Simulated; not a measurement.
# Ba3Cr2O8, a composed functional: a self-consistent calculation at fixed positions

Program: an electronic-structure code (development build), plane waves with its own PAW datasets. The cell matches entry 2216715 of the Crystallography Open Database, at 1.040 times its volume per atom.

## Input

Lengths are in Å, energies in eV and positions fractional. Keys for the starting density, mixing and convergence are left out.

```yaml
crystal:
  lattice:
    - [5.820481, 0.0, 0.0]
    - [-2.91024, 5.040688, 0.0]
    - [-2.91024, 1.680229, 7.2231]
  atoms:
    - { symbol: Ba, position: [0.0, 0.0, 0.0] }
    - { symbol: Ba, position: [0.20592, 0.79408, 0.61776] }
    - { symbol: Ba, position: [0.79408, 0.20592, 0.38224] }
    - { symbol: Cr, position: [0.40704, 0.59296, 0.22112] }
    - { symbol: Cr, position: [0.59296, 0.40704, 0.77888] }
    - { symbol: O, position: [0.72703, 0.27297, 0.69613] }
    - { symbol: O, position: [0.72703, 0.75793, 0.69613] }
    - { symbol: O, position: [0.24207, 0.27297, 0.69613] }
    - { symbol: O, position: [0.27297, 0.72703, 0.30387] }
    - { symbol: O, position: [0.75793, 0.72703, 0.30387] }
    - { symbol: O, position: [0.27297, 0.24207, 0.30387] }
    - { symbol: O, position: [0.32872, 0.67128, 0.98616] }
    - { symbol: O, position: [0.67128, 0.32872, 0.01384] }
kpoints:
  mp_grid: { grid: [4, 4, 3], shift: [0.5, 0.5, 0.0] }
magnetization:
  spin_polarized: false
scf:
  occupations: { method: fermi_dirac, width: 0.1365 }
  lower_state_search: "off"
hamiltonian:
  pseudopotentials: { kind: paw }
  xc: { exchange: r2scan, correlation: pbesol }
basis:
  ecutwfc: 500
```

## Result

- Free energy: -29270.2291 eV per cell, -2251.5561 eV per atom (its zero depends on the PAW datasets)
- Energy extrapolated to zero smearing: -29269.9475 eV per cell
- Valence electrons: 106
- k-points at the start of the run: 16
- Spin: not polarised

Electrons near each atom are the smooth valence density's integral over a sphere (radii in Å: Ba 1.40, Cr 1.40, O 0.95). The spheres may overlap, only waves up to 11 Å⁻¹ are summed, and the values aren't ionic charges.

| Atom | Electrons |
|---|---|
| Ba 1 | 7.33 |
| Ba 2 | 7.34 |
| Ba 3 | 7.34 |
| Cr 4 | 15.75 |
| Cr 5 | 15.75 |
| O 6 | 5.71 |
| O 7 | 5.71 |
| O 8 | 5.71 |
| O 9 | 5.71 |
| O 10 | 5.71 |
| O 11 | 5.71 |
| O 12 | 5.70 |
| O 13 | 5.70 |

Long-wave Fourier components of the smooth valence density, as its integral over the cell times exp(-iG·r), in electrons:

| h k l | d, Å | Re | Im |
|---|---|---|---|
| 0 0 1 | 7.223 | 0.78 | 0.00 |
| 0 1 0 | 4.910 | -17.4 | 0.00 |
| 1 -1 -1 | 4.910 | -17.4 | 0.00 |
| 1 0 0 | 4.910 | -17.4 | 0.00 |
| 0 1 1 | 4.570 | 9.66 | 0.00 |
| 1 0 -1 | 4.570 | 9.66 | 0.00 |
| 1 -1 0 | 4.570 | 9.66 | 0.00 |
| 0 1 -1 | 3.690 | -17.9 | 0.00 |
| 1 0 1 | 3.690 | -17.9 | 0.00 |
| 1 -1 -2 | 3.690 | -17.9 | 0.00 |
| 0 0 2 | 3.612 | -27.2 | 0.00 |
| 1 0 -2 | 3.286 | 20.6 | 0.00 |
| 0 1 2 | 3.286 | 20.6 | 0.00 |
| 1 -1 1 | 3.286 | 20.6 | 0.00 |

This state isn't known to be the ground state.
